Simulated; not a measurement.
# Mg2In4O8, r2SCAN: a self-consistent calculation at fixed positions

Program: an electronic-structure code (development build), plane waves with its own PAW datasets. The cell is a known structure type with other elements put in, at an estimated volume. It was generated, and needn't be a real material.

## Input

Lengths are in Å, energies in eV and positions fractional. Keys for the starting density, mixing and convergence are left out.

```yaml
crystal:
  lattice:
    - [0.0, 4.512418, 4.512418]
    - [4.512418, 0.0, 4.512418]
    - [4.512418, 4.512418, 0.0]
  atoms:
    - { symbol: Mg, position: [0.0, 0.0, 0.0] }
    - { symbol: Mg, position: [0.25, 0.25, 0.25] }
    - { symbol: In, position: [0.625, 0.625, 0.625] }
    - { symbol: In, position: [0.125, 0.625, 0.625] }
    - { symbol: In, position: [0.625, 0.625, 0.125] }
    - { symbol: In, position: [0.625, 0.125, 0.625] }
    - { symbol: O, position: [0.3855, 0.3855, 0.3855] }
    - { symbol: O, position: [0.4065, 0.8645, 0.8645] }
    - { symbol: O, position: [0.3855, 0.3855, 0.8435] }
    - { symbol: O, position: [0.8645, 0.4065, 0.8645] }
    - { symbol: O, position: [0.8435, 0.3855, 0.3855] }
    - { symbol: O, position: [0.8645, 0.8645, 0.8645] }
    - { symbol: O, position: [0.3855, 0.8435, 0.3855] }
    - { symbol: O, position: [0.8645, 0.8645, 0.4065] }
kpoints:
  mp_grid: { grid: [4, 4, 4], shift: [0.0, 0.0, 0.0] }
magnetization:
  spin_polarized: false
scf:
  occupations: { method: cold, width: 0.0171 }
  lower_state_search: "off"
hamiltonian:
  pseudopotentials: { kind: paw }
  xc: r2scan
basis:
  ecutwfc: 500
```

## Result

- Free energy: -30857.4719 eV per cell, -2204.1051 eV per atom (its zero depends on the PAW datasets)
- Energy extrapolated to zero smearing: -30857.4719 eV per cell
- Valence electrons: 120
- k-points at the start of the run: 8
- Spin: not polarised

Electrons near each atom are the smooth valence density's integral over a sphere (radii in Å: Mg 1.40, In 1.40, O 0.95). The spheres may overlap, only waves up to 11 Å⁻¹ are summed, and the values aren't ionic charges.

| Atom | Electrons |
|---|---|
| Mg 1 | 9.11 |
| Mg 2 | 9.11 |
| In 3 | 11.70 |
| In 4 | 11.70 |
| In 5 | 11.70 |
| In 6 | 11.70 |
| O 7 | 5.74 |
| O 8 | 5.74 |
| O 9 | 5.74 |
| O 10 | 5.74 |
| O 11 | 5.74 |
| O 12 | 5.74 |
| O 13 | 5.74 |
| O 14 | 5.74 |

Long-wave Fourier components of the smooth valence density, as its integral over the cell times exp(-iG·r), in electrons:

| h k l | d, Å | Re | Im |
|---|---|---|---|
| 0 0 1 | 5.210 | -9.32 | 9.32 |
| 0 1 0 | 5.210 | -9.32 | 9.32 |
| 1 0 0 | 5.210 | -9.32 | 9.32 |
| 1 1 1 | 5.210 | -9.32 | -9.32 |
| 1 2 1 | 3.191 | 15.1 | 0.00 |
| 2 1 1 | 3.191 | 15.1 | 0.00 |
| 0 1 -1 | 3.191 | 15.1 | 0.00 |
| 1 0 -1 | 3.191 | 15.1 | 0.00 |
| 1 1 2 | 3.191 | 15.1 | 0.00 |
| 1 -1 0 | 3.191 | 15.1 | 0.00 |
| 0 1 2 | 2.721 | 15.8 | 15.8 |
| 0 2 1 | 2.721 | 15.8 | 15.8 |
| 1 0 2 | 2.721 | 15.8 | 15.8 |
| 1 1 -1 | 2.721 | 15.8 | -15.8 |

This state isn't known to be the ground state.
